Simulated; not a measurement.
# Zn3, r2SCAN: a self-consistent calculation at fixed positions

Program: an electronic-structure code (development build), plane waves with its own PAW datasets. The cell is a crystal's, with a point defect. It was generated, and needn't be a real material.

## Input

Lengths are in Å, energies in eV and positions fractional. Keys for the starting density, mixing and convergence are left out.

```yaml
crystal:
  lattice:
    - [3.065891, -0.037089, -0.012637]
    - [-0.037089, 3.014664, 0.022234]
    - [-0.012637, 0.022234, 2.95617]
  atoms:
    - { symbol: Zn, position: [0.017172, 0.500017, 0.440043] }
    - { symbol: Zn, position: [0.417959, 0.028973, 0.530485] }
    - { symbol: Zn, position: [0.519831, 0.538796, 0.015984] }
kpoints:
  mp_grid: { grid: [6, 6, 6], shift: [0.0, 0.5, 0.0] }
magnetization:
  spin_polarized: false
scf:
  occupations: { method: fermi_dirac }
  lower_state_search: "off"
hamiltonian:
  pseudopotentials: { kind: paw }
  xc: r2scan
basis:
  ecutwfc: 500
```

## Result

- Free energy: -9967.7595 eV per cell, -3322.5865 eV per atom (its zero depends on the PAW datasets)
- Energy extrapolated to zero smearing: -9967.7479 eV per cell
- Valence electrons: 36
- k-points at the start of the run: 108
- Spin: not polarised

Electrons near each atom are the smooth valence density's integral over a sphere (radii in Å: Zn 1.40). The spheres may overlap, only waves up to 11 Å⁻¹ are summed, and the values aren't ionic charges.

| Atom | Electrons |
|---|---|
| Zn 1 | 13.64 |
| Zn 2 | 13.50 |
| Zn 3 | 13.51 |

Long-wave Fourier components of the smooth valence density, as its integral over the cell times exp(-iG·r), in electrons:

| h k l | d, Å | Re | Im |
|---|---|---|---|
| 1 0 0 | 3.065 | -7.39 | -4.10 |
| 0 1 0 | 3.014 | -8.34 | 0.50 |
| 0 0 1 | 2.956 | -7.65 | -2.35 |
| 1 -1 0 | 2.176 | -5.20 | -2.81 |
| 1 0 -1 | 2.136 | -7.50 | 7.64 |
| 0 1 1 | 2.126 | -6.27 | 7.15 |
| 1 1 0 | 2.123 | -6.68 | -3.84 |
| 1 0 1 | 2.119 | -6.57 | 1.87 |
| 0 1 -1 | 2.095 | -6.96 | -1.56 |
| 1 -1 -1 | 1.766 | 14.0 | 2.97 |
| 1 -1 1 | 1.739 | 15.7 | 4.26 |
| 1 1 1 | 1.728 | 15.7 | -0.24 |
| 1 1 -1 | 1.721 | 14.9 | -1.26 |
| 2 0 0 | 1.533 | 12.0 | 1.95 |

This state isn't known to be the ground state.
